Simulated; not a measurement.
# Bi2K6, PBEsol with spin-orbit coupling: a self-consistent calculation at fixed positions

Program: an electronic-structure code (development build), plane waves with its own PAW datasets. The cell is a known structure type with other elements put in, then strained and with its atoms displaced. It was generated, and needn't be a real material.

## Input

Lengths are in Å, energies in eV and positions fractional. Keys for the starting density, mixing and convergence are left out.

```yaml
crystal:
  lattice:
    - [6.304598, -0.003574, 0.022372]
    - [-3.155394, 5.536927, -0.056841]
    - [0.039648, -0.093426, 11.419643]
  atoms:
    - { symbol: Bi, position: [0.340007, 0.664641, 0.255399] }
    - { symbol: Bi, position: [0.678913, 0.327872, 0.776475] }
    - { symbol: K, position: [0.993921, 0.006025, 0.263208] }
    - { symbol: K, position: [0.03748, 0.990064, 0.756727] }
    - { symbol: K, position: [0.326565, 0.687544, 0.59514] }
    - { symbol: K, position: [0.66774, 0.290834, 0.071754] }
    - { symbol: K, position: [0.330089, 0.654989, 0.939789] }
    - { symbol: K, position: [0.650175, 0.298112, 0.391075] }
kpoints:
  mp_grid: { grid: [4, 3, 2], shift: [0.0, 0.5, 0.0] }
magnetization:
  noncollinear: true
  spin_orbit: true
scf:
  occupations: { method: gaussian, width: 0.1085 }
hamiltonian:
  pseudopotentials: { kind: paw_fr }
  xc: pbesol
basis:
  ecutwfc: 420
```

## Result

- Free energy: -33664.8313 eV per cell, -4208.1039 eV per atom (its zero depends on the PAW datasets)
- Energy extrapolated to zero smearing: -33664.8310 eV per cell
- Valence electrons: 84
- k-points at the start of the run: 14
- Spin: spinor wavefunctions, with every site's spin moment under 0.01 μB

Electrons near each atom are the smooth valence density's integral over a sphere (radii in Å: Bi 1.40, K 1.40). The spheres may overlap, only waves up to 11 Å⁻¹ are summed, and the values aren't ionic charges.

| Atom | Electrons |
|---|---|
| Bi 1 | 12.90 |
| Bi 2 | 12.89 |
| K 3 | 7.83 |
| K 4 | 7.82 |
| K 5 | 7.80 |
| K 6 | 7.83 |
| K 7 | 7.82 |
| K 8 | 7.81 |

Long-wave Fourier components of the smooth valence density, as the integral over the cell of the density times exp(-iG·r), in electrons:

| h k l | d, Å | Re | Im |
|---|---|---|---|
| 0 0 1 | 11.418 | 3.51 | -1.31 |
| 0 0 2 | 5.709 | -25.1 | 6.47 |
| 0 1 0 | 5.535 | -8.68 | -1.32 |
| 1 -1 0 | 5.481 | -16.3 | 0.67 |
| 1 0 0 | 5.476 | -12.5 | -1.27 |
| 0 1 -1 | 5.013 | -9.49 | -2.62 |
| 1 -1 1 | 4.969 | 9.89 | -1.51 |
| 0 1 1 | 4.949 | 4.64 | -3.17 |
| 1 0 -1 | 4.941 | 5.53 | 0.37 |
| 1 0 1 | 4.934 | -8.10 | 4.65 |
| 1 -1 -1 | 4.914 | -13.3 | -0.06 |
| 0 1 -2 | 4.007 | -12.5 | 1.67 |
| 1 -1 2 | 3.982 | -4.37 | 2.93 |
| 1 0 -2 | 3.956 | -3.90 | 0.33 |

This state isn't known to be the ground state.
